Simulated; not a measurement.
# SnCo2Nb, r2SCAN: a self-consistent calculation at fixed positions

Program: an electronic-structure code (development build), plane waves with its own PAW datasets. The cell matches entry 1525519 of the Crystallography Open Database, at 0.982 times its volume per atom.

## Input

Lengths are in Å, energies in eV and positions fractional. Keys for the starting density, mixing and convergence are left out.

```yaml
crystal:
  lattice:
    - [0.0, 3.058313, 3.058313]
    - [3.058313, 0.0, 3.058313]
    - [3.058313, 3.058313, 0.0]
  atoms:
    - { symbol: Sn, position: [0.5, 0.5, 0.5] }
    - { symbol: Co, position: [0.25, 0.25, 0.25] }
    - { symbol: Co, position: [0.75, 0.75, 0.75] }
    - { symbol: Nb, position: [0.0, 0.0, 0.0] }
kpoints:
  mp_grid: { grid: [5, 5, 5], shift: [0.0, 0.0, 0.0] }
magnetization:
  spin_polarized: false
scf:
  occupations: { method: fermi_dirac }
  lower_state_search: "off"
hamiltonian:
  pseudopotentials: { kind: paw }
  xc: r2scan
basis:
  ecutwfc: 500
```

## Result

- Free energy: -20865.2761 eV per cell, -5216.3190 eV per atom (its zero depends on the PAW datasets)
- Energy extrapolated to zero smearing: -20865.1826 eV per cell
- Valence electrons: 61
- k-points at the start of the run: 10
- Spin: not polarised

Electrons near each atom are the smooth valence density's integral over a sphere (radii in Å: Sn 1.40, Co 1.39, Nb 1.40). The spheres may overlap, only waves up to 11 Å⁻¹ are summed, and the values aren't ionic charges.

| Atom | Electrons |
|---|---|
| Sn 1 | 12.67 |
| Co 2 | 16.93 |
| Co 3 | 16.93 |
| Nb 4 | 11.47 |

Long-wave Fourier components of the smooth valence density, as its integral over the cell times exp(-iG·r), in electrons:

| h k l | d, Å | Re | Im |
|---|---|---|---|
| 0 0 1 | 3.531 | -1.32 | 0.00 |
| 0 1 0 | 3.531 | -1.32 | 0.00 |
| 1 0 0 | 3.531 | -1.32 | 0.00 |
| 1 1 1 | 3.531 | -1.32 | 0.00 |
| 0 1 1 | 3.058 | -10.4 | 0.00 |
| 1 0 1 | 3.058 | -10.4 | 0.00 |
| 1 1 0 | 3.058 | -10.4 | 0.00 |
| 0 1 -1 | 2.163 | 30.4 | 0.00 |
| 1 0 -1 | 2.163 | 30.4 | 0.00 |
| 1 1 2 | 2.163 | 30.4 | 0.00 |
| 1 2 1 | 2.163 | 30.4 | 0.00 |
| 1 -1 0 | 2.163 | 30.4 | 0.00 |
| 2 1 1 | 2.163 | 30.4 | 0.00 |
| 0 1 2 | 1.844 | -1.57 | 0.00 |

This state isn't known to be the ground state.
